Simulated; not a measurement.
# F2Ir2Ca2, revPBE: a self-consistent calculation at fixed positions

Program: an electronic-structure code (development build), plane waves with its own PAW datasets. The cell is a known structure type with other elements put in, at an estimated volume. It was generated, and needn't be a real material.

## Input

Lengths are in Å, energies in eV and positions fractional. Keys for the starting density, mixing and convergence are left out.

```yaml
crystal:
  lattice:
    - [3.95139107, 0.0, 0.0]
    - [-1.97569603, 3.42200688, 0.0]
    - [0.0, 0.0, 7.32566521]
  atoms:
    - { symbol: F, position: [0.3333, 0.6667, 0.75] }
    - { symbol: F, position: [0.6666, 0.3333, 0.25] }
    - { symbol: Ir, position: [0.3333, 0.6667, 0.25] }
    - { symbol: Ir, position: [0.6666, 0.3333, 0.75] }
    - { symbol: Ca, position: [0.0, 0.0, 0.0] }
    - { symbol: Ca, position: [0.0, 0.0, 0.5] }
kpoints:
  mp_grid: { grid: [5, 5, 3], shift: [0.0, 0.0, 0.5] }
magnetization:
  spin_polarized: false
scf:
  occupations: { method: fermi_dirac, width: 0.0103 }
  lower_state_search: "off"
hamiltonian:
  pseudopotentials: { kind: paw }
  xc: revpbe
basis:
  ecutwfc: 420
```

## Result

- Free energy: -29145.0221 eV per cell, -4857.5037 eV per atom (its zero depends on the PAW datasets)
- Energy extrapolated to zero smearing: -29145.0207 eV per cell
- Valence electrons: 68
- k-points at the start of the run: 18
- Spin: not polarised

Electrons near each atom are the smooth valence density's integral over a sphere (radii in Å: F 0.96, Ir 1.40, Ca 1.40). The spheres may overlap, only waves up to 11 Å⁻¹ are summed, and the values aren't ionic charges.

| Atom | Electrons |
|---|---|
| F 1 | 6.65 |
| F 2 | 6.65 |
| Ir 3 | 15.91 |
| Ir 4 | 15.91 |
| Ca 5 | 8.62 |
| Ca 6 | 8.62 |

Long-wave Fourier components of the smooth valence density, as its integral over the cell times exp(-iG·r), in electrons:

| h k l | d, Å | Re | Im |
|---|---|---|---|
| 0 0 2 | 3.663 | -22.1 | 0.00 |
| 0 1 0 | 3.422 | -4.46 | 0.00 |
| 1 0 0 | 3.422 | -4.47 | -0.01 |
| 1 -1 0 | 3.422 | -4.47 | -0.01 |
| 0 1 1 | 3.100 | 8.54 | 0.00 |
| 0 1 -1 | 3.100 | -8.54 | 0.00 |
| 1 0 1 | 3.100 | -8.54 | 0.00 |
| 1 0 -1 | 3.100 | 8.54 | 0.00 |
| 1 -1 1 | 3.100 | 8.54 | 0.00 |
| 1 -1 -1 | 3.100 | -8.54 | 0.00 |
| 0 1 2 | 2.501 | 22.4 | 0.00 |
| 0 1 -2 | 2.501 | 22.4 | 0.00 |
| 1 0 2 | 2.501 | 22.4 | 0.00 |
| 1 0 -2 | 2.501 | 22.4 | 0.00 |

This state isn't known to be the ground state.
